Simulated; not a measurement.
# O2KLa, PBE: a self-consistent calculation at fixed positions

Program: an electronic-structure code (development build), plane waves with its own PAW datasets. The cell is a known structure type with other elements put in, at an estimated volume. It was generated, and needn't be a real material.

## Input

Lengths are in Å, energies in eV and positions fractional. Keys for the starting density, mixing and convergence are left out.

```yaml
crystal:
  lattice:
    - [1.798128, 3.114447, 0.0]
    - [-1.798128, 3.114447, 0.0]
    - [0.0, -2.076295, 6.518945]
  atoms:
    - { symbol: O, position: [0.22, 0.22, 0.66] }
    - { symbol: O, position: [0.78, 0.78, 0.34] }
    - { symbol: K, position: [0.0, 0.0, 0.0] }
    - { symbol: La, position: [0.5, 0.5, 0.5] }
kpoints:
  mp_grid: { grid: [6, 6, 3], shift: [0.5, 0.5, 0.0] }
magnetization:
  spin_polarized: false
scf:
  occupations: { method: fermi_dirac, width: 0.1484 }
  lower_state_search: "off"
hamiltonian:
  pseudopotentials: { kind: paw }
  xc: pbe
basis:
  ecutwfc: 420
```

## Result

- Free energy: -8927.6482 eV per cell, -2231.9120 eV per atom (its zero depends on the PAW datasets)
- Energy extrapolated to zero smearing: -8927.6482 eV per cell
- Valence electrons: 32
- k-points at the start of the run: 33
- Spin: not polarised

Electrons near each atom are the smooth valence density's integral over a sphere (radii in Å: O 0.95, K 1.40, La 1.40). The spheres may overlap, only waves up to 11 Å⁻¹ are summed, and the values aren't ionic charges.

| Atom | Electrons |
|---|---|
| O 1 | 5.69 |
| O 2 | 5.69 |
| K 3 | 7.84 |
| La 4 | 8.55 |

Long-wave Fourier components of the smooth valence density, as its integral over the cell times exp(-iG·r), in electrons:

| h k l | d, Å | Re | Im |
|---|---|---|---|
| 0 0 1 | 6.519 | -7.28 | 0.00 |
| 0 0 2 | 3.260 | 5.86 | 0.00 |
| 1 1 -1 | 3.076 | 2.66 | 0.00 |
| 0 1 0 | 3.076 | 2.66 | 0.00 |
| 1 0 0 | 3.076 | 2.66 | 0.00 |
| 0 1 -1 | 2.968 | 0.56 | 0.00 |
| 1 1 0 | 2.968 | 0.56 | 0.00 |
| 1 0 -1 | 2.968 | 0.56 | 0.00 |
| 0 1 1 | 2.627 | 13.8 | 0.00 |
| 1 1 -2 | 2.627 | 13.8 | 0.00 |
| 1 0 1 | 2.627 | 13.8 | 0.00 |
| 0 1 -2 | 2.436 | 7.50 | 0.00 |
| 1 1 1 | 2.436 | 7.50 | 0.00 |
| 1 0 -2 | 2.436 | 7.50 | 0.00 |

This state isn't known to be the ground state.
